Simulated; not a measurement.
# Cl2Gd2C, a composed functional +U: a self-consistent calculation at fixed positions

Program: an electronic-structure code (development build), plane waves with its own PAW datasets. The cell matches entry 8103850 of the Crystallography Open Database, at 1.030 times its volume per atom.

## Input

Lengths are in Å, energies in eV and positions fractional. Keys for the starting density, mixing and convergence are left out.

```yaml
crystal:
  lattice:
    - [1.900037, 3.290956, 0.0]
    - [-1.900037, 3.290956, 0.0]
    - [0.0, 0.0, 9.551732]
  atoms:
    - { symbol: Cl, position: [0.3333, 0.3334, 0.8343] }
    - { symbol: Cl, position: [0.6667, 0.6666, 0.1657] }
    - { symbol: Gd, position: [0.3333, 0.3334, 0.35475] }
    - { symbol: Gd, position: [0.6667, 0.6666, 0.64525] }
    - { symbol: C, position: [0.0, 0.0, 0.5] }
kpoints:
  mp_grid: { grid: [6, 6, 2], shift: [0.0, 0.0, 0.0] }
magnetization:
  spin_polarized: false
scf:
  occupations: { method: fermi_dirac }
hamiltonian:
  pseudopotentials: { kind: paw }
  xc: { exchange: r2scan, correlation: pbe }
  hubbard:
    projectors: all-electron-ortho-atomic
    sites: [{ species: Gd, l: f, u_eff: 5.86 }]
basis:
  ecutwfc: 500
```

## Result

- Free energy: -21098.1397 eV per cell, -4219.6279 eV per atom (its zero depends on the PAW datasets)
- Energy extrapolated to zero smearing: -21098.0570 eV per cell
- Valence electrons: 54
- k-points at the start of the run: 40 (the crystal's symmetry wasn't imposed)
- Spin: not polarised

Electrons near each atom are the smooth valence density's integral over a sphere (radii in Å: Cl 1.28, Gd 1.40, C 1.06). The spheres may overlap, only waves up to 11 Å⁻¹ are summed, and the values aren't ionic charges.

| Atom | Electrons |
|---|---|
| Cl 1 | 6.27 |
| Cl 2 | 6.27 |
| Gd 3 | 15.84 |
| Gd 4 | 15.84 |
| C 5 | 3.57 |

Eigenvalues of the Hubbard occupation matrices (for one spin):

- Gd 3 4f: 0.00 0.00 0.00 0.80 0.98 0.99 1.00
- Gd 4 4f: 0.00 0.00 0.00 0.80 0.98 0.99 1.00

Long-wave Fourier components of the smooth valence density, as its integral over the cell times exp(-iG·r), in electrons:

| h k l | d, Å | Re | Im |
|---|---|---|---|
| 0 0 1 | 9.552 | -17.7 | 0.00 |
| 0 0 2 | 4.776 | -8.82 | 0.00 |
| 0 1 0 | 3.291 | -12.6 | 0.00 |
| 1 0 0 | 3.291 | -12.6 | 0.00 |
| 1 1 0 | 3.291 | -12.6 | 0.00 |
| 0 0 3 | 3.184 | 10.2 | 0.00 |
| 0 1 1 | 3.111 | -7.09 | 0.00 |
| 0 1 -1 | 3.111 | 11.6 | 0.00 |
| 1 0 1 | 3.111 | -7.09 | -0.01 |
| 1 0 -1 | 3.111 | 11.5 | 0.01 |
| 1 1 1 | 3.111 | 11.5 | 0.01 |
| 1 1 -1 | 3.111 | -7.09 | -0.01 |
| 0 1 2 | 2.710 | 26.8 | 0.00 |
| 0 1 -2 | 2.710 | -14.6 | 0.00 |

This state isn't known to be the ground state.
